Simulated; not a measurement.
# Gd4Cu4, PBE: a self-consistent calculation at fixed positions

Program: an electronic-structure code (development build), plane waves with its own PAW datasets. The cell is strained, with displaced atoms. It was generated, and needn't be a real material.

## Input

Lengths are in Å, energies in eV and positions fractional. Keys for the starting density, mixing and convergence are left out.

```yaml
crystal:
  lattice:
    - [3.53611, -0.001789, -3.547509]
    - [-0.009563, 7.116555, -0.005986]
    - [3.532339, -0.007775, 3.543738]
  atoms:
    - { symbol: Gd, position: [0.003862, 0.27553, 0.51997] }
    - { symbol: Gd, position: [0.05228, 0.766889, 0.486593] }
    - { symbol: Gd, position: [0.482302, 0.26615, 0.985603] }
    - { symbol: Gd, position: [0.512689, 0.750795, 0.998579] }
    - { symbol: Cu, position: [0.994695, 0.002892, 0.00372] }
    - { symbol: Cu, position: [0.000995, 0.477206, 0.99727] }
    - { symbol: Cu, position: [0.559514, 0.98164, 0.508654] }
    - { symbol: Cu, position: [0.4754, 0.507473, 0.506934] }
kpoints:
  mp_grid: { grid: [4, 3, 4], shift: [0.0, 0.0, 0.0] }
magnetization:
  spin_polarized: false
scf:
  occupations: { method: fermi_dirac }
  lower_state_search: "off"
hamiltonian:
  pseudopotentials: { kind: paw }
  xc: pbe
basis:
  ecutwfc: 420
```

## Result

- Free energy: -63802.9585 eV per cell, -7975.3698 eV per atom (its zero depends on the PAW datasets)
- Energy extrapolated to zero smearing: -63801.2806 eV per cell
- Valence electrons: 148
- k-points at the start of the run: 26
- Spin: not polarised

Electrons near each atom are the smooth valence density's integral over a sphere (radii in Å: Gd 1.40, Cu 1.40). The spheres may overlap, only waves up to 11 Å⁻¹ are summed, and the values aren't ionic charges.

| Atom | Electrons |
|---|---|
| Gd 1 | 15.89 |
| Gd 2 | 15.85 |
| Gd 3 | 15.88 |
| Gd 4 | 15.90 |
| Cu 5 | 18.38 |
| Cu 6 | 18.48 |
| Cu 7 | 18.40 |
| Cu 8 | 18.46 |

Long-wave Fourier components of the smooth valence density, as its integral over the cell times exp(-iG·r), in electrons:

| h k l | d, Å | Re | Im |
|---|---|---|---|
| 0 1 0 | 7.117 | -2.33 | 0.22 |
| 1 0 0 | 5.009 | 0.74 | -1.38 |
| 0 0 1 | 5.003 | 0.14 | 3.61 |
| 0 1 -1 | 4.099 | -3.97 | -4.33 |
| 1 -1 0 | 4.097 | 0.83 | 14.7 |
| 1 1 0 | 4.095 | 2.47 | 3.01 |
| 0 1 1 | 4.087 | 3.37 | -6.32 |
| 0 2 0 | 3.558 | 14.7 | 14.9 |
| 1 0 -1 | 3.546 | 14.7 | 3.09 |
| 1 0 1 | 3.534 | 14.0 | -1.31 |
| 1 1 -1 | 3.176 | -4.97 | -5.06 |
| 1 -1 -1 | 3.171 | 7.66 | -6.44 |
| 1 -1 1 | 3.169 | 3.80 | -7.33 |
| 1 1 1 | 3.162 | -2.85 | -7.87 |

This state isn't known to be the ground state.
